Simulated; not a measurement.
# CdCN2In2Ge2O7, r2SCAN: a self-consistent calculation at fixed positions

Program: an electronic-structure code (development build), plane waves with its own PAW datasets. The cell is a stack of two films. It was generated, and needn't be a real material.

## Input

Lengths are in Å, energies in eV and positions fractional. Keys for the starting density, mixing and convergence are left out.

```yaml
crystal:
  lattice:
    - [6.036285, -0.038202, 0.032244]
    - [-1.337568, 5.280771, -0.117987]
    - [0.038319, -0.146561, 6.888791]
  atoms:
    - { symbol: Cd, position: [0.34676, 0.162277, 0.091086] }
    - { symbol: C, position: [0.089062, 0.621724, 0.230505] }
    - { symbol: "N", position: [0.061857, 0.402499, 0.174986] }
    - { symbol: "N", position: [0.63046, 0.931311, 0.028261] }
    - { symbol: In, position: [0.212305, 0.05057, 0.73624] }
    - { symbol: In, position: [0.606338, 0.646117, 0.742503] }
    - { symbol: Ge, position: [0.071799, 0.51567, 0.460869] }
    - { symbol: Ge, position: [0.582841, 0.007546, 0.343696] }
    - { symbol: O, position: [0.832831, 0.27322, 0.408434] }
    - { symbol: O, position: [0.379554, 0.819715, 0.915109] }
    - { symbol: O, position: [0.484251, 0.919209, 0.553335] }
    - { symbol: O, position: [0.286502, 0.389408, 0.624041] }
    - { symbol: O, position: [0.865081, 0.976564, 0.877718] }
    - { symbol: O, position: [0.55984, 0.298997, 0.877348] }
    - { symbol: O, position: [0.952864, 0.731655, 0.599021] }
kpoints:
  mp_grid: { grid: [3, 4, 3], shift: [0.5, 0.0, 0.5] }
magnetization:
  spin_polarized: false
scf:
  occupations: { method: fermi_dirac }
  lower_state_search: "off"
hamiltonian:
  pseudopotentials: { kind: paw }
  xc: r2scan
basis:
  ecutwfc: 500
```

## Result

- Free energy: -33082.7144 eV per cell, -2205.5143 eV per atom (its zero depends on the PAW datasets)
- Energy extrapolated to zero smearing: -33082.6735 eV per cell
- Valence electrons: 130
- k-points at the start of the run: 19
- Spin: not polarised

Electrons near each atom are the smooth valence density's integral over a sphere (radii in Å: Cd 1.40, C 1.06, N 1.02, In 1.40, Ge 1.40, O 0.95). The spheres may overlap, only waves up to 11 Å⁻¹ are summed, and the values aren't ionic charges.

| Atom | Electrons |
|---|---|
| Cd 1 | 19.01 |
| C 2 | 4.74 |
| N 3 | 5.22 |
| N 4 | 4.56 |
| In 5 | 11.58 |
| In 6 | 11.47 |
| Ge 7 | 14.74 |
| Ge 8 | 14.17 |
| O 9 | 5.84 |
| O 10 | 5.64 |
| O 11 | 5.88 |
| O 12 | 5.70 |
| O 13 | 5.54 |
| O 14 | 5.65 |
| O 15 | 5.75 |

Long-wave Fourier components of the smooth valence density, as its integral over the cell times exp(-iG·r), in electrons:

| h k l | d, Å | Re | Im |
|---|---|---|---|
| 0 0 1 | 6.884 | -4.11 | 7.74 |
| 1 0 0 | 5.842 | -16.0 | -14.7 |
| 0 1 0 | 5.269 | 15.9 | -7.88 |
| 1 -1 0 | 4.518 | -12.3 | -3.08 |
| 1 0 1 | 4.454 | -17.4 | -10.9 |
| 1 0 -1 | 4.454 | -17.9 | -2.74 |
| 0 1 -1 | 4.272 | 32.5 | -9.20 |
| 0 1 1 | 4.101 | 1.42 | -11.5 |
| 1 -1 1 | 3.842 | 27.2 | 15.8 |
| 1 -1 -1 | 3.716 | 13.0 | -42.9 |
| 1 1 0 | 3.499 | -37.4 | 4.52 |
| 0 0 2 | 3.442 | 3.18 | -0.31 |
| 1 1 -1 | 3.155 | -9.06 | -23.5 |
| 1 1 1 | 3.085 | 19.1 | 13.5 |

This state isn't known to be the ground state.
